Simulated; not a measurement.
# Cu2C2O6, a composed functional: a self-consistent calculation at fixed positions

Program: an electronic-structure code (development build), plane waves with its own PAW datasets. The cell matches entry 9000104 of the Crystallography Open Database, at 0.986 times its volume per atom.

## Input

Lengths are in Å, energies in eV and positions fractional. Keys for the starting density, mixing and convergence are left out.

```yaml
crystal:
  lattice:
    - [4.773022, 0.0, 0.0]
    - [-2.386511, 4.13356, 0.0]
    - [0.0, -2.755704, 5.135278]
  atoms:
    - { symbol: Cu, position: [0.0, 0.0, 0.0] }
    - { symbol: Cu, position: [0.5, 0.0, 0.5] }
    - { symbol: C, position: [0.25, 0.5, 0.75] }
    - { symbol: C, position: [0.75, 0.5, 0.25] }
    - { symbol: O, position: [0.5181, 0.5, 0.75] }
    - { symbol: O, position: [0.25, 0.7681, 0.75] }
    - { symbol: O, position: [0.9819, 0.2319, 0.75] }
    - { symbol: O, position: [0.4819, 0.5, 0.25] }
    - { symbol: O, position: [0.75, 0.2319, 0.25] }
    - { symbol: O, position: [0.0181, 0.7681, 0.25] }
kpoints:
  mp_grid: { grid: [3, 3, 2], shift: [0, 0, 0] }
magnetization:
  spin_polarized: false
scf:
  occupations: { method: fermi_dirac }
hamiltonian:
  pseudopotentials: { kind: paw }
  xc:
    exchange: pbe
    correlation: pbe
    exx: { coeff: 0.386, omega: 0.271 }
basis:
  ecutwfc: 420
```

## Result

The hybrid ran on the mesh above. Its free energy and density were then corrected to a 5×5×4 mesh, by adding the change that a PBE run showed between the two meshes.

- Free energy: -17144.9944 eV per cell, -1714.4994 eV per atom (its zero depends on the PAW datasets)
- Valence electrons: 82
- k-points at the start of the run: 8
- Spin: not polarised

Electrons near each atom are the smooth valence density's integral over a sphere (radii in Å: Cu 1.40, C 1.06, O 0.95). The spheres may overlap, only waves up to 11 Å⁻¹ are summed, and the values aren't ionic charges.

| Atom | Electrons |
|---|---|
| Cu 1 | 18.23 |
| Cu 2 | 18.23 |
| C 3 | 6.02 |
| C 4 | 6.02 |
| O 5 | 5.95 |
| O 6 | 5.98 |
| O 7 | 5.98 |
| O 8 | 5.95 |
| O 9 | 5.98 |
| O 10 | 5.98 |

Long-wave Fourier components of the smooth valence density, as the integral over the cell of the density times exp(-iG·r), in electrons:

| h k l | d, Å | Re | Im |
|---|---|---|---|
| 1 0 0 | 3.992 | 0.09 | 0.00 |
| 1 -1 0 | 3.992 | -0.09 | 0.00 |
| 0 1 0 | 3.642 | 18.8 | 0.00 |
| 1 0 -1 | 3.642 | 18.7 | 0.00 |
| 1 -1 1 | 3.642 | 18.7 | 0.00 |
| 0 1 -2 | 2.818 | 38.3 | 0.00 |
| 1 0 1 | 2.818 | 38.4 | 0.00 |
| 1 -1 -1 | 2.818 | 38.4 | 0.00 |
| 0 0 2 | 2.568 | -0.30 | 0.00 |
| 1 0 -2 | 2.470 | -0.10 | 0.00 |
| 1 -1 2 | 2.470 | 0.10 | 0.00 |
| 1 1 -1 | 2.386 | 19.7 | 0.00 |
| 1 -2 1 | 2.386 | 19.7 | 0.00 |
| 2 -1 0 | 2.386 | 19.8 | 0.00 |

This state isn't known to be the ground state.
